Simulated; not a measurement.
# GdRuGa3, PBE: a self-consistent calculation at fixed positions

Program: an electronic-structure code (development build), plane waves with its own PAW datasets. The cell is a known structure type with other elements put in, at an estimated volume. It was generated, and needn't be a real material.

## Input

Lengths are in Å, energies in eV and positions fractional. Keys for the starting density, mixing and convergence are left out.

```yaml
crystal:
  lattice:
    - [0.0, 4.108389, 0.0]
    - [4.108389, 0.0, 0.0]
    - [2.054195, 2.054195, -5.252783]
  atoms:
    - { symbol: Gd, position: [0.11609, 0.11609, 0.76782] }
    - { symbol: Ru, position: [0.5141, 0.5141, 0.9718] }
    - { symbol: Ga, position: [0.86627, 0.36627, 0.26746] }
    - { symbol: Ga, position: [0.36627, 0.86627, 0.26746] }
    - { symbol: Ga, position: [0.7359, 0.7359, 0.5282] }
kpoints:
  mp_grid: { grid: [5, 5, 4], shift: [0.0, 0.0, 0.0] }
magnetization:
  spin_polarized: false
scf:
  occupations: { method: fermi_dirac }
  lower_state_search: "off"
hamiltonian:
  pseudopotentials: { kind: paw }
  xc: pbe
basis:
  ecutwfc: 420
```

## Result

- Free energy: -26554.6693 eV per cell, -5310.9339 eV per atom (its zero depends on the PAW datasets)
- Energy extrapolated to zero smearing: -26554.2517 eV per cell
- Valence electrons: 73
- k-points at the start of the run: 33
- Spin: not polarised

Electrons near each atom are the smooth valence density's integral over a sphere (radii in Å: Gd 1.40, Ru 1.40, Ga 1.40). The spheres may overlap, only waves up to 11 Å⁻¹ are summed, and the values aren't ionic charges.

| Atom | Electrons |
|---|---|
| Gd 1 | 15.90 |
| Ru 2 | 15.34 |
| Ga 3 | 12.28 |
| Ga 4 | 12.28 |
| Ga 5 | 12.60 |

Long-wave Fourier components of the smooth valence density, as its integral over the cell times exp(-iG·r), in electrons:

| h k l | d, Å | Re | Im |
|---|---|---|---|
| 0 0 1 | 5.253 | 1.30 | -3.50 |
| 0 1 0 | 3.826 | -3.20 | 2.86 |
| 0 1 1 | 3.826 | -3.20 | -2.86 |
| 1 0 0 | 3.826 | -3.20 | 2.86 |
| 1 0 1 | 3.826 | -3.20 | -2.86 |
| 1 1 1 | 2.905 | 10.6 | 0.00 |
| 1 -1 0 | 2.905 | 10.6 | 0.00 |
| 0 1 -1 | 2.665 | -11.5 | -13.7 |
| 1 0 -1 | 2.665 | -11.5 | -13.7 |
| 0 1 2 | 2.665 | -11.5 | 13.7 |
| 1 0 2 | 2.665 | -11.5 | 13.7 |
| 0 0 2 | 2.626 | -9.68 | 5.75 |
| 1 1 0 | 2.542 | 2.67 | -28.1 |
| 1 1 2 | 2.542 | 2.67 | 28.1 |

This state isn't known to be the ground state.
